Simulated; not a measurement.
# As4La4, PBE: a self-consistent calculation at fixed positions

Program: an electronic-structure code (development build), plane waves with its own PAW datasets. The cell is strained, with displaced atoms. It was generated, and needn't be a real material.

## Input

Lengths are in Å, energies in eV and positions fractional. Keys for the starting density, mixing and convergence are left out.

```yaml
crystal:
  lattice:
    - [-3.204196, 6.273368, 3.030877]
    - [3.217174, -3.273838, 6.349041]
    - [3.186529, 3.150919, -0.046137]
  atoms:
    - { symbol: As, position: [0.029007, 0.989465, 0.005182], spin: 0.125 }
    - { symbol: As, position: [0.012857, 0.522303, 0.418093], spin: 0.125 }
    - { symbol: As, position: [0.450766, 0.743314, 0.703732], spin: 0.125 }
    - { symbol: As, position: [0.476462, 0.253853, 0.230716], spin: 0.125 }
    - { symbol: La, position: [0.279978, 0.379553, 0.852058], spin: 0.125 }
    - { symbol: La, position: [0.247641, 0.873656, 0.403027], spin: 0.125 }
    - { symbol: La, position: [0.758234, 0.139001, 0.533665], spin: 0.125 }
    - { symbol: La, position: [0.751452, 0.585757, 0.123069], spin: 0.125 }
kpoints:
  mp_grid: { grid: [3, 3, 4], shift: [0.5, 0.5, 0.5] }
magnetization:
  spin_polarized: true
scf:
  occupations: { method: fermi_dirac, width: 0.0254 }
hamiltonian:
  pseudopotentials: { kind: paw }
  xc: pbe
basis:
  ecutwfc: 420
total_charge: -1.0
```

## Result

- Free energy: -44425.8313 eV per cell, -5553.2289 eV per atom (its zero depends on the PAW datasets)
- Energy extrapolated to zero smearing: -44425.8272 eV per cell
- Valence electrons: 105
- k-points at the start of the run: 18
- Spin: collinear, with every site's spin moment under 0.01 μB

Electrons near each atom are the smooth valence density's integral over a sphere (radii in Å: As 1.40, La 1.40). The spheres may overlap, only waves up to 11 Å⁻¹ are summed, and the values aren't ionic charges.

| Atom | Electrons |
|---|---|
| As 1 | 14.10 |
| As 2 | 14.18 |
| As 3 | 14.19 |
| As 4 | 14.24 |
| La 5 | 8.25 |
| La 6 | 8.32 |
| La 7 | 8.15 |
| La 8 | 8.21 |

Long-wave Fourier components of the smooth valence density, as its integral over the cell times exp(-iG·r), in electrons:

| h k l | d, Å | Re | Im |
|---|---|---|---|
| 0 1 0 | 7.679 | -3.04 | 0.85 |
| 1 0 0 | 7.229 | -0.44 | -9.89 |
| 1 -1 0 | 5.876 | -2.59 | -6.90 |
| 1 1 0 | 4.810 | 6.37 | 1.23 |
| 0 0 1 | 4.306 | -3.58 | -8.58 |
| 1 0 1 | 4.254 | 7.95 | -7.21 |
| 1 -1 1 | 3.840 | 2.87 | -5.26 |
| 0 2 0 | 3.840 | 1.42 | -1.23 |
| 0 1 1 | 3.830 | -4.51 | -1.10 |
| 1 -2 0 | 3.709 | 23.8 | 6.23 |
| 0 1 -1 | 3.685 | 22.9 | -8.38 |
| 2 0 0 | 3.615 | 21.3 | 6.48 |
| 1 1 1 | 3.613 | 21.8 | 8.85 |
| 2 -1 0 | 3.553 | 0.82 | -5.32 |

This state isn't known to be the ground state.
